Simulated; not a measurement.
# K6Ga2F12, a composed functional: a self-consistent calculation at fixed positions

Program: an electronic-structure code (development build), plane waves with its own PAW datasets. The cell is strained, with displaced atoms. It was generated, and needn't be a real material.

## Input

Lengths are in Å, energies in eV and positions fractional. Keys for the starting density, mixing and convergence are left out.

```yaml
crystal:
  lattice:
    - [-4.350092, -0.011595, 4.349141]
    - [4.335703, 0.046181, 4.334753]
    - [0.057776, 8.669335, 0.034586]
  atoms:
    - { symbol: K, position: [0.982196, 0.493788, 0.27314] }
    - { symbol: K, position: [0.501185, 0.009345, 0.752335] }
    - { symbol: K, position: [0.993908, 0.469764, 0.755826] }
    - { symbol: K, position: [0.475913, 0.986225, 0.25044] }
    - { symbol: K, position: [0.977198, 0.022141, 0.980172] }
    - { symbol: K, position: [0.500427, 0.508029, 0.525592] }
    - { symbol: Ga, position: [0.001745, 0.981512, 0.474649] }
    - { symbol: Ga, position: [0.517408, 0.489136, 0.978538] }
    - { symbol: F, position: [0.220168, 0.796001, 0.492732] }
    - { symbol: F, position: [0.716816, 0.313812, 0.986261] }
    - { symbol: F, position: [0.966527, 0.005399, 0.27639] }
    - { symbol: F, position: [0.466643, 0.48228, 0.789662] }
    - { symbol: F, position: [0.292613, 0.708133, 0.994965] }
    - { symbol: F, position: [0.783553, 0.205667, 0.516107] }
    - { symbol: F, position: [0.980606, 0.020586, 0.730879] }
    - { symbol: F, position: [0.497212, 0.515658, 0.200003] }
    - { symbol: F, position: [0.262054, 0.292066, 0.00768] }
    - { symbol: F, position: [0.791591, 0.774152, 0.506677] }
    - { symbol: F, position: [0.194737, 0.182904, 0.496173] }
    - { symbol: F, position: [0.712866, 0.710307, 0.002494] }
kpoints:
  mp_grid: { grid: [3, 3, 2], shift: [0.0, 0.0, 0.5] }
magnetization:
  spin_polarized: false
scf:
  occupations: { method: gaussian, width: 0.2455 }
  lower_state_search: "off"
hamiltonian:
  pseudopotentials: { kind: paw }
  xc: { exchange: { b88: 0.61, rpw86: 0.39 }, correlation: lyp }
basis:
  ecutwfc: 420
```

## Result

- Free energy: -26669.0650 eV per cell, -1333.4532 eV per atom (its zero depends on the PAW datasets)
- Energy extrapolated to zero smearing: -26669.0650 eV per cell
- Valence electrons: 164
- k-points at the start of the run: 9
- Spin: not polarised

Electrons near each atom are the smooth valence density's integral over a sphere (radii in Å: K 1.40, Ga 1.40, F 0.96). The spheres may overlap, only waves up to 11 Å⁻¹ are summed, and the values aren't ionic charges.

| Atom | Electrons |
|---|---|
| K 1 | 7.78 |
| K 2 | 7.78 |
| K 3 | 7.79 |
| K 4 | 7.78 |
| K 5 | 8.04 |
| K 6 | 7.94 |
| Ga 7 | 14.27 |
| Ga 8 | 14.81 |
| F 9 | 6.78 |
| F 10 | 6.87 |
| F 11 | 6.78 |
| F 12 | 6.85 |
| F 13 | 6.72 |
| F 14 | 6.72 |
| F 15 | 6.71 |
| F 16 | 6.71 |
| F 17 | 6.71 |
| F 18 | 6.74 |
| F 19 | 6.80 |
| F 20 | 6.75 |

Long-wave Fourier components of the smooth valence density, as its integral over the cell times exp(-iG·r), in electrons:

| h k l | d, Å | Re | Im |
|---|---|---|---|
| 0 0 1 | 8.669 | 1.34 | 3.14 |
| 1 0 0 | 6.151 | 1.50 | 2.98 |
| 0 1 0 | 6.130 | -0.22 | -1.97 |
| 0 1 1 | 5.041 | -22.1 | -6.54 |
| 1 0 -1 | 5.026 | -24.3 | 4.19 |
| 1 0 1 | 5.008 | -26.5 | -1.94 |
| 0 1 -1 | 4.970 | -32.0 | 0.22 |
| 1 -1 0 | 4.343 | 35.8 | 2.87 |
| 1 1 0 | 4.342 | 36.5 | -4.81 |
| 0 0 2 | 4.334 | 34.4 | 7.69 |
| 1 -1 -1 | 3.904 | 4.41 | 2.31 |
| 1 1 1 | 3.895 | -1.44 | 1.84 |
| 1 1 -1 | 3.870 | 3.52 | -3.50 |
| 1 -1 1 | 3.862 | 0.84 | 3.10 |

This state isn't known to be the ground state.
